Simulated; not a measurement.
# Yb4S8Cu4, a composed functional: a self-consistent calculation at fixed positions

Program: an electronic-structure code (development build), plane waves with its own PAW datasets. The cell is a known structure type with other elements put in, at an estimated volume. It was generated, and needn't be a real material.

## Input

Lengths are in Å, energies in eV and positions fractional. Keys for the starting density, mixing and convergence are left out.

```yaml
crystal:
  lattice:
    - [6.465351, 0.0, 0.0]
    - [0.0, 7.115441, 0.0]
    - [-1.005179, 0.0, 6.695412]
  atoms:
    - { symbol: Yb, position: [0.8074, 0.05211, 0.19748] }
    - { symbol: Yb, position: [0.1926, 0.55211, 0.30252] }
    - { symbol: Yb, position: [0.1926, 0.94789, 0.80252] }
    - { symbol: Yb, position: [0.8074, 0.44789, 0.69748] }
    - { symbol: S, position: [0.4115, 0.61591, 0.71912] }
    - { symbol: S, position: [0.5885, 0.11591, 0.78088] }
    - { symbol: S, position: [0.5885, 0.38409, 0.28088] }
    - { symbol: S, position: [0.4115, 0.88409, 0.21912] }
    - { symbol: Cu, position: [0.41284, 0.15604, 0.43767] }
    - { symbol: Cu, position: [0.58716, 0.65604, 0.06233] }
    - { symbol: Cu, position: [0.58716, 0.84396, 0.56233] }
    - { symbol: Cu, position: [0.41284, 0.34396, 0.93767] }
    - { symbol: S, position: [0.08125, 0.228, 0.50074] }
    - { symbol: S, position: [0.91875, 0.728, 0.99926] }
    - { symbol: S, position: [0.91875, 0.772, 0.49926] }
    - { symbol: S, position: [0.08125, 0.272, 0.00074] }
kpoints:
  mp_grid: { grid: [3, 3, 3], shift: [0.5, 0.0, 0.5] }
magnetization:
  spin_polarized: false
scf:
  occupations: { method: fermi_dirac }
  lower_state_search: standard
hamiltonian:
  pseudopotentials: { kind: paw }
  xc: { exchange: r2scan, correlation: pbe }
basis:
  ecutwfc: 500
```

## Result

- Free energy: -89006.7677 eV per cell, -5562.9230 eV per atom (its zero depends on the PAW datasets)
- Energy extrapolated to zero smearing: -89006.3490 eV per cell
- Valence electrons: 220
- k-points at the start of the run: 10
- Spin: not polarised

Electrons near each atom are the smooth valence density's integral over a sphere (radii in Å: Yb 1.40, S 1.32, Cu 1.40). The spheres may overlap, only waves up to 11 Å⁻¹ are summed, and the values aren't ionic charges.

| Atom | Electrons |
|---|---|
| Yb 1 | 21.90 |
| Yb 2 | 21.90 |
| Yb 3 | 21.90 |
| Yb 4 | 21.90 |
| S 5 | 5.46 |
| S 6 | 5.46 |
| S 7 | 5.46 |
| S 8 | 5.46 |
| Cu 9 | 18.65 |
| Cu 10 | 18.65 |
| Cu 11 | 18.65 |
| Cu 12 | 18.65 |
| S 13 | 5.46 |
| S 14 | 5.46 |
| S 15 | 5.46 |
| S 16 | 5.46 |

Long-wave Fourier components of the smooth valence density, as its integral over the cell times exp(-iG·r), in electrons:

| h k l | d, Å | Re | Im |
|---|---|---|---|
| 1 0 0 | 6.394 | -29.5 | 0.00 |
| 0 1 1 | 4.876 | -10.0 | 0.00 |
| 0 1 -1 | 4.876 | -10.0 | 0.00 |
| 1 1 0 | 4.756 | -7.59 | 0.00 |
| 1 -1 0 | 4.756 | 7.59 | 0.00 |
| 1 1 -1 | 4.097 | -17.5 | 0.00 |
| 1 -1 -1 | 4.097 | -17.5 | 0.00 |
| 1 1 1 | 3.690 | 80.6 | 0.00 |
| 1 -1 1 | 3.690 | 80.6 | 0.00 |
| 0 2 0 | 3.558 | 21.3 | 0.00 |
| 0 0 2 | 3.348 | -10.8 | 0.00 |
| 2 0 0 | 3.197 | -12.1 | 0.00 |
| 1 0 -2 | 3.165 | -93.7 | 0.00 |
| 0 2 1 | 3.142 | -48.5 | 0.00 |

This state isn't known to be the ground state.
